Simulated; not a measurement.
# PrRh3B2, r2SCAN: a self-consistent calculation at fixed positions

Program: an electronic-structure code (development build), plane waves with its own PAW datasets. The cell is a slab in vacuum. It was generated, and needn't be a real material.

## Input

Lengths are in Å, energies in eV and positions fractional. Keys for the starting density, mixing and convergence are left out.

```yaml
crystal:
  lattice:
    - [3.180705, 0.0, 0.0]
    - [-0.046178, 5.497474, 0.0]
    - [0.0, 0.0, 14.602664]
  atoms:
    - { symbol: Pr, position: [0.055245, 0.342374, 0.17896] }
    - { symbol: Rh, position: [0.50013, 0.514753, 0.01829] }
    - { symbol: Rh, position: [0.519842, 0.839532, 0.183518] }
    - { symbol: Rh, position: [0.542732, 0.07943, 0.027558] }
    - { symbol: B, position: [0.045635, 0.852777, 0.271375] }
    - { symbol: B, position: [0.975461, 0.801159, 0.08266] }
kpoints:
  mp_grid: { grid: [6, 4, 1], shift: [0.5, 0.0, 0.0] }
magnetization:
  spin_polarized: false
scf:
  occupations: { method: fermi_dirac }
  lower_state_search: standard
hamiltonian:
  pseudopotentials: { kind: paw }
  xc: r2scan
basis:
  ecutwfc: 500
```

## Result

- Free energy: -26503.5220 eV per cell, -4417.2537 eV per atom (its zero depends on the PAW datasets)
- Energy extrapolated to zero smearing: -26503.3164 eV per cell
- Valence electrons: 70
- k-points at the start of the run: 12
- Spin: not polarised

Electrons near each atom are the smooth valence density's integral over a sphere (radii in Å: Pr 1.40, Rh 1.40, B 1.15). The spheres may overlap, only waves up to 11 Å⁻¹ are summed, and the values aren't ionic charges.

| Atom | Electrons |
|---|---|
| Pr 1 | 10.50 |
| Rh 2 | 16.17 |
| Rh 3 | 16.75 |
| Rh 4 | 16.25 |
| B 5 | 2.60 |
| B 6 | 2.75 |

Long-wave Fourier components of the smooth valence density, as the integral over the cell of the density times exp(-iG·r), in electrons:

| h k l | d, Å | Re | Im |
|---|---|---|---|
| 0 0 1 | 14.603 | 47.2 | -35.5 |
| 0 0 2 | 7.301 | 11.4 | -30.6 |
| 0 1 0 | 5.497 | 2.95 | 2.77 |
| 0 1 1 | 5.145 | 5.45 | -7.01 |
| 0 1 -1 | 5.145 | -6.45 | 2.29 |
| 0 0 3 | 4.868 | 4.05 | -5.63 |
| 0 1 2 | 4.392 | -2.60 | -11.7 |
| 0 1 -2 | 4.392 | -7.04 | -5.96 |
| 0 0 4 | 3.651 | 18.3 | 3.39 |
| 0 1 3 | 3.644 | -8.36 | -7.05 |
| 0 1 -3 | 3.644 | 0.09 | -7.94 |
| 1 0 0 | 3.181 | -24.7 | 2.20 |
| 1 0 1 | 3.108 | -22.6 | 9.20 |
| 1 0 -1 | 3.108 | -22.0 | -3.53 |

This state isn't known to be the ground state. Spin polarisation was switched off, and a magnetic state may lie much lower.
